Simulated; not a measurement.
# Si2ErAu2, PBE: a self-consistent calculation at fixed positions

Program: an electronic-structure code (development build), plane waves with its own PAW datasets. The cell is a known structure type with other elements put in, then strained and with its atoms displaced. It was generated, and needn't be a real material.

## Input

Lengths are in Å, energies in eV and positions fractional. Keys for the starting density, mixing and convergence are left out.

```yaml
crystal:
  lattice:
    - [0.05996, 4.201085, -0.011961]
    - [4.272674, 0.05996, 0.064184]
    - [2.088648, 2.144997, -4.950771]
  atoms:
    - { symbol: Si, position: [0.361441, 0.39715, 0.231501] }
    - { symbol: Si, position: [0.624959, 0.602084, 0.769985] }
    - { symbol: Er, position: [0.000256, 0.985637, 0.984145] }
    - { symbol: Au, position: [0.753002, 0.229787, 0.510205] }
    - { symbol: Au, position: [0.267577, 0.7472, 0.511013] }
kpoints:
  mp_grid: { grid: [5, 5, 4], shift: [0.0, 0.0, 0.0] }
magnetization:
  spin_polarized: false
scf:
  occupations: { method: fermi_dirac }
  lower_state_search: "off"
hamiltonian:
  pseudopotentials: { kind: paw }
  xc: pbe
basis:
  ecutwfc: 420
```

## Result

- Free energy: -39658.8435 eV per cell, -7931.7687 eV per atom (its zero depends on the PAW datasets)
- Energy extrapolated to zero smearing: -39658.5549 eV per cell
- Valence electrons: 68
- k-points at the start of the run: 51
- Spin: not polarised

Electrons near each atom are the smooth valence density's integral over a sphere (radii in Å: Si 1.40, Er 1.40, Au 1.40). The spheres may overlap, only waves up to 11 Å⁻¹ are summed, and the values aren't ionic charges.

| Atom | Electrons |
|---|---|
| Si 1 | 3.66 |
| Si 2 | 3.79 |
| Er 3 | 19.99 |
| Au 4 | 18.13 |
| Au 5 | 18.13 |

Long-wave Fourier components of the smooth valence density, as its integral over the cell times exp(-iG·r), in electrons:

| h k l | d, Å | Re | Im |
|---|---|---|---|
| 0 0 1 | 4.975 | -12.4 | 3.94 |
| 0 1 0 | 3.968 | 15.3 | 1.64 |
| 0 1 1 | 3.881 | 12.2 | 3.18 |
| 1 0 1 | 3.878 | 14.9 | 1.36 |
| 1 0 0 | 3.860 | 12.9 | -0.05 |
| 1 1 1 | 3.038 | -6.89 | 4.25 |
| 1 -1 0 | 2.953 | -6.57 | 1.94 |
| 0 1 -1 | 2.659 | 13.0 | -0.28 |
| 1 1 0 | 2.613 | 33.6 | 1.31 |
| 1 0 2 | 2.611 | 12.5 | 2.82 |
| 1 0 -1 | 2.595 | 14.7 | -1.29 |
| 0 1 2 | 2.581 | 14.4 | 3.65 |
| 1 1 2 | 2.573 | 32.4 | 1.20 |
| 1 -1 1 | 2.568 | 33.0 | -3.94 |

This state isn't known to be the ground state.
